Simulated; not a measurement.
# H6CHg, a composed functional: a self-consistent calculation at fixed positions

Program: an electronic-structure code (development build), plane waves with its own PAW datasets. The cell is a known structure type with other elements put in, at an estimated volume. It was generated, and needn't be a real material.

## Input

Lengths are in Å, energies in eV and positions fractional. Keys for the starting density, mixing and convergence are left out.

```yaml
crystal:
  lattice:
    - [4.624662, 0.0, 0.0]
    - [-2.312331, 4.005076, 0.0]
    - [0.0, -2.670048, 4.288273]
  atoms:
    - { symbol: H, position: [0.2385, 0.857, 0.7855] }
    - { symbol: H, position: [0.9285, 0.167, 0.7855] }
    - { symbol: H, position: [0.6185, 0.547, 0.7855] }
    - { symbol: H, position: [0.7615, 0.143, 0.2145] }
    - { symbol: H, position: [0.0715, 0.833, 0.2145] }
    - { symbol: H, position: [0.3815, 0.453, 0.2145] }
    - { symbol: C, position: [0.0, 0.0, 0.0] }
    - { symbol: Hg, position: [0.5, 0.0, 0.5] }
kpoints:
  mp_grid: { grid: [5, 5, 4], shift: [0.0, 0.5, 0.0] }
magnetization:
  spin_polarized: false
scf:
  occupations: { method: fermi_dirac }
  lower_state_search: "off"
hamiltonian:
  pseudopotentials: { kind: paw }
  xc: { exchange: { pbe: 0.89, slater: 0.11 }, correlation: vwn5 }
basis:
  ecutwfc: 420
```

## Result

- Free energy: -14210.3931 eV per cell, -1776.2991 eV per atom (its zero depends on the PAW datasets)
- Energy extrapolated to zero smearing: -14210.3647 eV per cell
- Valence electrons: 30
- k-points at the start of the run: 51
- Spin: not polarised

Electrons near each atom are the smooth valence density's integral over a sphere (radii in Å: H 0.66, C 1.06, Hg 1.40). The spheres may overlap, only waves up to 11 Å⁻¹ are summed, and the values aren't ionic charges.

| Atom | Electrons |
|---|---|
| H 1 | 0.56 |
| H 2 | 0.56 |
| H 3 | 0.56 |
| H 4 | 0.56 |
| H 5 | 0.56 |
| H 6 | 0.56 |
| C 7 | 3.22 |
| Hg 8 | 18.59 |

Long-wave Fourier components of the smooth valence density, as its integral over the cell times exp(-iG·r), in electrons:

| h k l | d, Å | Re | Im |
|---|---|---|---|
| 0 0 1 | 4.288 | -11.5 | 0.00 |
| 1 0 0 | 3.824 | -11.6 | 0.00 |
| 1 -1 0 | 3.824 | -11.6 | 0.00 |
| 0 1 -1 | 3.824 | -11.6 | 0.00 |
| 1 0 -1 | 3.400 | 16.5 | 0.00 |
| 1 -1 1 | 3.400 | 16.5 | 0.00 |
| 0 1 0 | 3.400 | 16.5 | 0.00 |
| 0 1 -2 | 2.508 | 12.1 | 0.00 |
| 1 0 1 | 2.508 | 12.1 | 0.00 |
| 1 -1 -1 | 2.508 | 12.1 | 0.00 |
| 2 -1 0 | 2.312 | 9.59 | 0.00 |
| 1 1 -1 | 2.312 | 9.58 | 0.00 |
| 1 -2 1 | 2.312 | 9.59 | 0.00 |
| 0 1 1 | 2.165 | -7.59 | 0.00 |

This state isn't known to be the ground state.
